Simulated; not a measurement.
# BiYIO4, PBE: a self-consistent calculation at fixed positions

Program: an electronic-structure code (development build), plane waves with its own PAW datasets. The cell is a crystal's, with a point defect. It was generated, and needn't be a real material.

## Input

Lengths are in Å, energies in eV and positions fractional. Keys for the starting density, mixing and convergence are left out.

```yaml
crystal:
  lattice:
    - [3.976783, 0.007014, -0.009997]
    - [0.007014, 3.976654, 0.006867]
    - [-0.024499, 0.016828, 9.746938]
  atoms:
    - { symbol: Bi, position: [0.4936, 0.50687, 0.740129] }
    - { symbol: "Y", position: [0.998662, 0.998703, 0.997635] }
    - { symbol: I, position: [0.005638, 0.998425, 0.500063] }
    - { symbol: O, position: [0.48725, 0.00445, 0.859761] }
    - { symbol: O, position: [0.999842, 0.498652, 0.858239] }
    - { symbol: O, position: [0.5174, 0.006374, 0.140131] }
    - { symbol: O, position: [0.997842, 0.502211, 0.14201] }
kpoints:
  mp_grid: { grid: [5, 5, 2], shift: [0.0, 0.0, 0.5] }
magnetization:
  spin_polarized: false
scf:
  occupations: { method: fermi_dirac }
  lower_state_search: "off"
hamiltonian:
  pseudopotentials: { kind: paw }
  xc: pbe
basis:
  ecutwfc: 420
```

## Result

- Free energy: -26025.7622 eV per cell, -3717.9660 eV per atom (its zero depends on the PAW datasets)
- Energy extrapolated to zero smearing: -26025.6138 eV per cell
- Valence electrons: 67
- k-points at the start of the run: 25
- Spin: not polarised

Electrons near each atom are the smooth valence density's integral over a sphere (radii in Å: Bi 1.40, Y 1.40, I 1.40, O 0.95). The spheres may overlap, only waves up to 11 Å⁻¹ are summed, and the values aren't ionic charges.

| Atom | Electrons |
|---|---|
| Bi 1 | 12.62 |
| Y 2 | 8.82 |
| I 3 | 14.94 |
| O 4 | 5.63 |
| O 5 | 5.64 |
| O 6 | 5.30 |
| O 7 | 5.29 |

Long-wave Fourier components of the smooth valence density, as its integral over the cell times exp(-iG·r), in electrons:

| h k l | d, Å | Re | Im |
|---|---|---|---|
| 0 0 1 | 9.747 | 7.95 | 13.9 |
| 0 0 2 | 4.873 | 5.79 | -1.03 |
| 1 0 0 | 3.977 | 9.30 | -0.56 |
| 0 1 0 | 3.977 | 9.25 | 0.28 |
| 1 0 -1 | 3.689 | -5.91 | 9.83 |
| 0 1 1 | 3.686 | -4.99 | -9.47 |
| 0 1 -1 | 3.678 | -4.26 | 8.87 |
| 1 0 1 | 3.676 | -3.60 | -8.54 |
| 0 0 3 | 3.249 | -19.9 | -7.71 |
| 1 0 -2 | 3.089 | 22.7 | -1.21 |
| 0 1 2 | 3.086 | 24.0 | 1.04 |
| 0 1 -2 | 3.076 | 23.8 | -1.32 |
| 1 0 2 | 3.074 | 24.3 | 1.15 |
| 1 1 0 | 2.817 | 4.71 | 0.17 |

This state isn't known to be the ground state.
